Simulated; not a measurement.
# Ce4Bi4Rh4, BLYP: a self-consistent calculation at fixed positions

Program: an electronic-structure code (development build), plane waves with its own PAW datasets. The cell is a known structure type with other elements put in, then strained and with its atoms displaced. It was generated, and needn't be a real material.

## Input

Lengths are in Å, energies in eV and positions fractional. Keys for the starting density, mixing and convergence are left out.

```yaml
crystal:
  lattice:
    - [7.648925, -0.077386, -0.275361]
    - [-0.044245, 4.420218, -0.003727]
    - [-0.269156, -0.006371, 7.571384]
  atoms:
    - { symbol: Ce, position: [0.008843, 0.27745, 0.757768] }
    - { symbol: Ce, position: [0.477924, 0.812165, 0.218941] }
    - { symbol: Ce, position: [0.482379, 0.217069, 0.788569] }
    - { symbol: Ce, position: [0.996651, 0.737522, 0.309579] }
    - { symbol: Bi, position: [0.232878, 0.227024, 0.03864] }
    - { symbol: Bi, position: [0.281418, 0.778722, 0.572086] }
    - { symbol: Bi, position: [0.721433, 0.28538, 0.406321] }
    - { symbol: Bi, position: [0.75476, 0.710839, 0.948513] }
    - { symbol: Rh, position: [0.261491, 0.257082, 0.410062] }
    - { symbol: Rh, position: [0.254039, 0.688593, 0.893894] }
    - { symbol: Rh, position: [0.79623, 0.23037, 0.055042] }
    - { symbol: Rh, position: [0.741014, 0.757342, 0.563819] }
kpoints:
  mp_grid: { grid: [3, 4, 3], shift: [0.0, 0.0, 0.0] }
magnetization:
  spin_polarized: false
scf:
  occupations: { method: fermi_dirac, width: 0.109 }
  lower_state_search: "off"
hamiltonian:
  pseudopotentials: { kind: paw }
  xc: blyp
basis:
  ecutwfc: 420
```

## Result

- Free energy: -101747.3343 eV per cell, -8478.9445 eV per atom (its zero depends on the PAW datasets)
- Energy extrapolated to zero smearing: -101747.0206 eV per cell
- Valence electrons: 176
- k-points at the start of the run: 19
- Spin: not polarised

Electrons near each atom are the smooth valence density's integral over a sphere (radii in Å: Ce 1.40, Bi 1.40, Rh 1.40). The spheres may overlap, only waves up to 11 Å⁻¹ are summed, and the values aren't ionic charges.

| Atom | Electrons |
|---|---|
| Ce 1 | 9.60 |
| Ce 2 | 9.53 |
| Ce 3 | 9.59 |
| Ce 4 | 9.52 |
| Bi 5 | 13.59 |
| Bi 6 | 13.49 |
| Bi 7 | 13.33 |
| Bi 8 | 13.48 |
| Rh 9 | 16.55 |
| Rh 10 | 16.91 |
| Rh 11 | 16.81 |
| Rh 12 | 16.53 |

Long-wave Fourier components of the smooth valence density, as its integral over the cell times exp(-iG·r), in electrons:

| h k l | d, Å | Re | Im |
|---|---|---|---|
| 1 0 0 | 7.633 | -0.96 | -3.39 |
| 0 0 1 | 7.557 | 3.08 | 2.17 |
| 1 0 -1 | 5.573 | -1.49 | 1.39 |
| 1 0 1 | 5.188 | 9.95 | -0.22 |
| 0 1 0 | 4.420 | -2.45 | -1.42 |
| 1 -1 0 | 3.859 | -2.59 | 3.54 |
| 0 1 -1 | 3.820 | 12.0 | -3.95 |
| 2 0 0 | 3.817 | -61.2 | 9.64 |
| 0 1 1 | 3.810 | -16.3 | -11.7 |
| 1 1 0 | 3.792 | -6.87 | -4.90 |
| 0 0 2 | 3.778 | 30.9 | 15.0 |
| 2 0 -1 | 3.509 | -0.30 | 6.76 |
| 1 0 -2 | 3.487 | -11.8 | 7.20 |
| 1 -1 -1 | 3.485 | -4.32 | 11.3 |

This state isn't known to be the ground state.
